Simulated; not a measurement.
# NaIrSc2F11, PBE +U: a self-consistent calculation at fixed positions

Program: an electronic-structure code (development build), plane waves with its own PAW datasets. The cell is a slab in vacuum. It was generated, and needn't be a real material.

## Input

Lengths are in Å, energies in eV and positions fractional. Keys for the starting density, mixing and convergence are left out.

```yaml
crystal:
  lattice:
    - [10.563457, 0.0, 0.0]
    - [-0.761006, 5.704271, 0.0]
    - [0.0, 0.0, 16.709157]
  atoms:
    - { symbol: Na, position: [0.282787, 0.266769, 0.174535] }
    - { symbol: Ir, position: [0.59, 0.603625, 0.044075], spin: 1.0 }
    - { symbol: Sc, position: [0.939054, 0.424698, 0.10382] }
    - { symbol: Sc, position: [0.625205, 0.04915, 0.209543] }
    - { symbol: F, position: [0.787304, 0.250733, 0.170557] }
    - { symbol: F, position: [0.114586, 0.468793, 0.090035] }
    - { symbol: F, position: [0.017618, 0.675444, 0.013731] }
    - { symbol: F, position: [0.582015, 0.840777, 0.138183] }
    - { symbol: F, position: [0.984636, 0.714798, 0.17792] }
    - { symbol: F, position: [0.930425, 0.161734, 0.03232] }
    - { symbol: F, position: [0.24733, 0.937269, 0.069703] }
    - { symbol: F, position: [0.029617, 0.207525, 0.193007] }
    - { symbol: F, position: [0.369326, 0.55761, 0.04712] }
    - { symbol: F, position: [0.524068, 0.297387, 0.118593] }
    - { symbol: F, position: [0.7811, 0.589565, 0.058135] }
kpoints:
  mp_grid: { grid: [2, 3, 1], shift: [0.5, 0.5, 0.0] }
magnetization:
  spin_polarized: true
scf:
  occupations: { method: fermi_dirac }
hamiltonian:
  pseudopotentials: { kind: paw }
  xc: pbe
  hubbard:
    sites: [{ species: Ir, l: d, u_eff: 1.57 }]
    projectors: all-electron-ortho-atomic
basis:
  ecutwfc: 420
```

## Result

- Free energy: -26579.1395 eV per cell, -1771.9426 eV per atom (its zero depends on the PAW datasets)
- Energy extrapolated to zero smearing: -26578.9861 eV per cell
- Valence electrons: 125
- k-points at the start of the run: 3
- Spin: collinear
- Total spin moment of the cell: about 5.0 μB

Electrons near each atom are the smooth valence density's integral over a sphere (radii in Å: Na 1.40, Ir 1.40, Sc 1.40, F 0.96). The spheres may overlap, only waves up to 11 Å⁻¹ are summed, and the values aren't ionic charges. The spin moments are the program's own, from other spheres that don't overlap.

| Atom | Electrons | Spin moment, μB |
|---|---|---|
| Na 1 | 8.08 | 0.00 |
| Ir 2 | 15.37 | 1.64 |
| Sc 3 | 10.29 | -0.01 |
| Sc 4 | 10.13 | -0.05 |
| F 5 | 6.69 | 0.00 |
| F 6 | 6.61 | 0.35 |
| F 7 | 6.45 | 0.56 |
| F 8 | 6.81 | 0.04 |
| F 9 | 6.59 | 0.21 |
| F 10 | 6.65 | 0.09 |
| F 11 | 6.40 | 0.61 |
| F 12 | 6.56 | 0.27 |
| F 13 | 6.52 | 0.15 |
| F 14 | 6.63 | 0.09 |
| F 15 | 6.68 | 0.09 |

Eigenvalues of the Hubbard occupation matrices (spin up; spin down):

- Ir 2 5d: 0.86 0.98 0.99 0.99 0.99; 0.10 0.16 0.24 0.94 0.98

Long-wave Fourier components of the smooth valence density, as its integral over the cell times exp(-iG·r), in electrons:

| h k l | d, Å | Re | Im |
|---|---|---|---|
| 0 0 1 | 16.709 | 89.2 | -71.0 |
| 1 0 0 | 10.471 | 5.41 | 13.8 |
| 1 0 1 | 8.873 | 12.2 | 5.60 |
| 1 0 -1 | 8.873 | -4.91 | 11.1 |
| 0 0 2 | 8.355 | 20.2 | -82.4 |
| 1 0 2 | 6.530 | 7.15 | -2.68 |
| 1 0 -2 | 6.530 | -7.26 | 1.73 |
| 0 1 0 | 5.704 | -21.3 | -6.01 |
| 0 0 3 | 5.570 | -16.6 | -44.1 |
| 0 1 1 | 5.398 | -38.5 | 7.12 |
| 0 1 -1 | 5.398 | -10.8 | 0.92 |
| 1 -1 0 | 5.313 | -2.69 | 6.04 |
| 2 0 0 | 5.235 | 19.8 | -11.4 |
| 1 -1 1 | 5.063 | 8.17 | 8.40 |

This state isn't known to be the ground state.
